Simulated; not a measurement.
# Li8Si4Ba4, r2SCAN: a self-consistent calculation at fixed positions

Program: an electronic-structure code (development build), plane waves with its own PAW datasets. The cell is a slab in vacuum. It was generated, and needn't be a real material.

## Input

Lengths are in Å, energies in eV and positions fractional. Keys for the starting density, mixing and convergence are left out.

```yaml
crystal:
  lattice:
    - [4.709651, 0.0, 0.0]
    - [0.203377, 6.532135, 0.0]
    - [0.0, 0.0, 27.92585376]
  atoms:
    - { symbol: Li, position: [0.058019, 0.203762, 0.30437745] }
    - { symbol: Li, position: [0.181073, 0.154936, 0.52409786] }
    - { symbol: Li, position: [0.028224, 0.720262, 0.30667949] }
    - { symbol: Li, position: [0.152409, 0.705496, 0.52805198] }
    - { symbol: Li, position: [0.626987, 0.239916, 0.485618] }
    - { symbol: Li, position: [0.618818, 0.214159, 0.69562256] }
    - { symbol: Li, position: [0.622908, 0.650574, 0.47986883] }
    - { symbol: Li, position: [0.650235, 0.681736, 0.6892032] }
    - { symbol: Si, position: [0.139961, 0.508008, 0.45709041] }
    - { symbol: Si, position: [0.192505, 0.435085, 0.68118546] }
    - { symbol: Si, position: [0.574747, 0.964309, 0.34655131] }
    - { symbol: Si, position: [0.631024, 0.980755, 0.55060863] }
    - { symbol: Ba, position: [0.071545, 0.980387, 0.4182507] }
    - { symbol: Ba, position: [0.172488, 0.954834, 0.64346296] }
    - { symbol: Ba, position: [0.535544, 0.488777, 0.37121473] }
    - { symbol: Ba, position: [0.689686, 0.458145, 0.59473097] }
kpoints:
  mp_grid: { grid: [4, 3, 1], shift: [0.5, 0.5, 0.0] }
magnetization:
  spin_polarized: false
scf:
  occupations: { method: gaussian, width: 0.0637 }
  lower_state_search: "off"
hamiltonian:
  pseudopotentials: { kind: paw }
  xc: r2scan
efield:
  axis: 3
  dipole_correction: true
basis:
  ecutwfc: 500
```

## Result

- Free energy: -28054.7974 eV per cell, -1753.4248 eV per atom (its zero depends on the PAW datasets)
- Energy extrapolated to zero smearing: -28054.7907 eV per cell
- Valence electrons: 80
- k-points at the start of the run: 6
- Spin: not polarised

Electrons near each atom are the smooth valence density's integral over a sphere (radii in Å: Li 1.40, Si 1.40, Ba 1.40). The spheres may overlap, only waves up to 11 Å⁻¹ are summed, and the values aren't ionic charges.

| Atom | Electrons |
|---|---|
| Li 1 | 2.38 |
| Li 2 | 2.71 |
| Li 3 | 2.42 |
| Li 4 | 2.74 |
| Li 5 | 2.71 |
| Li 6 | 2.58 |
| Li 7 | 2.75 |
| Li 8 | 2.52 |
| Si 9 | 3.21 |
| Si 10 | 3.07 |
| Si 11 | 3.09 |
| Si 12 | 3.11 |
| Ba 13 | 7.42 |
| Ba 14 | 7.39 |
| Ba 15 | 7.42 |
| Ba 16 | 7.39 |

Long-wave Fourier components of the smooth valence density, as the integral over the cell of the density times exp(-iG·r), in electrons:

| h k l | d, Å | Re | Im |
|---|---|---|---|
| 0 0 1 | 27.926 | -57.1 | 2.10 |
| 0 0 2 | 13.963 | 10.8 | -0.72 |
| 0 0 3 | 9.309 | 18.0 | -2.78 |
| 0 0 4 | 6.981 | -14.4 | 4.15 |
| 0 1 0 | 6.532 | -0.80 | 0.28 |
| 0 1 1 | 6.360 | 1.90 | -1.25 |
| 0 1 -1 | 6.360 | -1.04 | 0.35 |
| 0 1 2 | 5.917 | -1.39 | 0.72 |
| 0 1 -2 | 5.917 | 1.53 | 0.04 |
| 0 0 5 | 5.585 | -1.95 | -1.80 |
| 0 1 3 | 5.347 | 0.59 | 0.38 |
| 0 1 -3 | 5.347 | -0.61 | 0.61 |
| 0 1 4 | 4.770 | -0.65 | 0.67 |
| 0 1 -4 | 4.770 | 0.34 | -3.20 |

This state isn't known to be the ground state.
